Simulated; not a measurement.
# Sm2Ni2O2P2, PBE: a self-consistent calculation at fixed positions

Program: an electronic-structure code (development build), plane waves with its own PAW datasets. The cell is a known structure type with other elements put in, at an estimated volume. It was generated, and needn't be a real material.

## Input

Lengths are in Å, energies in eV and positions fractional. Keys for the starting density, mixing and convergence are left out.

```yaml
crystal:
  lattice:
    - [3.990671, 0.0, 0.0]
    - [0.0, 3.990671, 0.0]
    - [0.0, 0.0, 7.989035]
  atoms:
    - { symbol: Sm, position: [0.25, 0.25, 0.1531] }
    - { symbol: Sm, position: [0.75, 0.75, 0.8469] }
    - { symbol: Ni, position: [0.75, 0.25, 0.5] }
    - { symbol: Ni, position: [0.25, 0.75, 0.5] }
    - { symbol: O, position: [0.75, 0.25, 0.0] }
    - { symbol: O, position: [0.25, 0.75, 0.0] }
    - { symbol: P, position: [0.25, 0.25, 0.626] }
    - { symbol: P, position: [0.75, 0.75, 0.374] }
kpoints:
  mp_grid: { grid: [5, 5, 3], shift: [0.5, 0.5, 0.0] }
magnetization:
  spin_polarized: false
scf:
  occupations: { method: fermi_dirac, width: 0.0834 }
  lower_state_search: "off"
hamiltonian:
  pseudopotentials: { kind: paw }
  xc: pbe
basis:
  ecutwfc: 420
```

## Result

- Free energy: -30815.7084 eV per cell, -3851.9636 eV per atom (its zero depends on the PAW datasets)
- Energy extrapolated to zero smearing: -30815.1448 eV per cell
- Valence electrons: 90
- k-points at the start of the run: 12
- Spin: not polarised

Electrons near each atom are the smooth valence density's integral over a sphere (radii in Å: Sm 1.40, Ni 1.38, O 0.95, P 1.39). The spheres may overlap, only waves up to 11 Å⁻¹ are summed, and the values aren't ionic charges.

| Atom | Electrons |
|---|---|
| Sm 1 | 13.69 |
| Sm 2 | 13.69 |
| Ni 3 | 18.07 |
| Ni 4 | 18.07 |
| O 5 | 5.65 |
| O 6 | 5.65 |
| P 7 | 4.86 |
| P 8 | 4.86 |

Long-wave Fourier components of the smooth valence density, as its integral over the cell times exp(-iG·r), in electrons:

| h k l | d, Å | Re | Im |
|---|---|---|---|
| 0 0 1 | 7.989 | -12.5 | 0.00 |
| 0 0 2 | 3.994 | 33.1 | 0.00 |
| 0 1 1 | 3.570 | -13.0 | 0.00 |
| 0 1 -1 | 3.570 | 13.0 | 0.00 |
| 1 0 1 | 3.570 | -13.0 | 0.00 |
| 1 0 -1 | 3.570 | 13.0 | 0.00 |
| 0 1 2 | 2.823 | -18.3 | 0.00 |
| 0 1 -2 | 2.823 | 18.3 | 0.00 |
| 1 0 2 | 2.823 | -18.3 | 0.00 |
| 1 0 -2 | 2.823 | 18.3 | 0.00 |
| 1 1 0 | 2.822 | 15.8 | 0.00 |
| 1 -1 0 | 2.822 | -15.8 | 0.00 |
| 0 0 3 | 2.663 | -30.1 | 0.00 |
| 1 1 1 | 2.661 | -24.2 | 0.00 |

This state isn't known to be the ground state.
